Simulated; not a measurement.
# LuSb, PBE: a self-consistent calculation at fixed positions

Program: an electronic-structure code (development build), plane waves with its own PAW datasets. The cell is a known structure type with other elements put in, then strained and with its atoms displaced. It was generated, and needn't be a real material.

## Input

Lengths are in Å, energies in eV and positions fractional. Keys for the starting density, mixing and convergence are left out.

```yaml
crystal:
  lattice:
    - [0.001013, 3.020485, 3.092112]
    - [3.046446, 0.006715, 3.08641]
    - [3.080891, 3.049229, -0.02773]
  atoms:
    - { symbol: Lu, position: [0.010831, 0.984869, 0.008876] }
    - { symbol: Sb, position: [0.531019, 0.484606, 0.480542] }
kpoints:
  mp_grid: { grid: [5, 5, 5], shift: [0.0, 0.5, 0.0] }
magnetization:
  spin_polarized: false
scf:
  occupations: { method: fermi_dirac }
  lower_state_search: "off"
hamiltonian:
  pseudopotentials: { kind: paw }
  xc: pbe
basis:
  ecutwfc: 420
```

## Result

- Free energy: -21218.8672 eV per cell, -10609.4336 eV per atom (its zero depends on the PAW datasets)
- Energy extrapolated to zero smearing: -21218.8605 eV per cell
- Valence electrons: 40
- k-points at the start of the run: 63
- Spin: not polarised

Electrons near each atom are the smooth valence density's integral over a sphere (radii in Å: Lu 1.40, Sb 1.40). The spheres may overlap, only waves up to 11 Å⁻¹ are summed, and the values aren't ionic charges.

| Atom | Electrons |
|---|---|
| Lu 1 | 22.78 |
| Sb 2 | 13.32 |

Long-wave Fourier components of the smooth valence density, as its integral over the cell times exp(-iG·r), in electrons:

| h k l | d, Å | Re | Im |
|---|---|---|---|
| 0 0 1 | 3.575 | 8.58 | -2.31 |
| 1 1 1 | 3.532 | 8.51 | -0.79 |
| 1 0 0 | 3.530 | 8.67 | 0.70 |
| 0 1 0 | 3.522 | 8.48 | 0.79 |
| 1 1 0 | 3.103 | 26.6 | -0.43 |
| 0 1 1 | 3.063 | 26.1 | 2.65 |
| 1 0 1 | 3.031 | 26.0 | -2.78 |
| 1 0 -1 | 2.192 | 19.9 | -2.19 |
| 0 1 -1 | 2.176 | 19.9 | 1.88 |
| 1 2 1 | 2.168 | 19.9 | 1.67 |
| 1 1 2 | 2.167 | 19.8 | -0.21 |
| 2 1 1 | 2.161 | 19.8 | -2.39 |
| 1 -1 0 | 2.142 | 19.3 | -3.99 |
| 1 1 -1 | 1.876 | 6.52 | 2.15 |

This state isn't known to be the ground state.
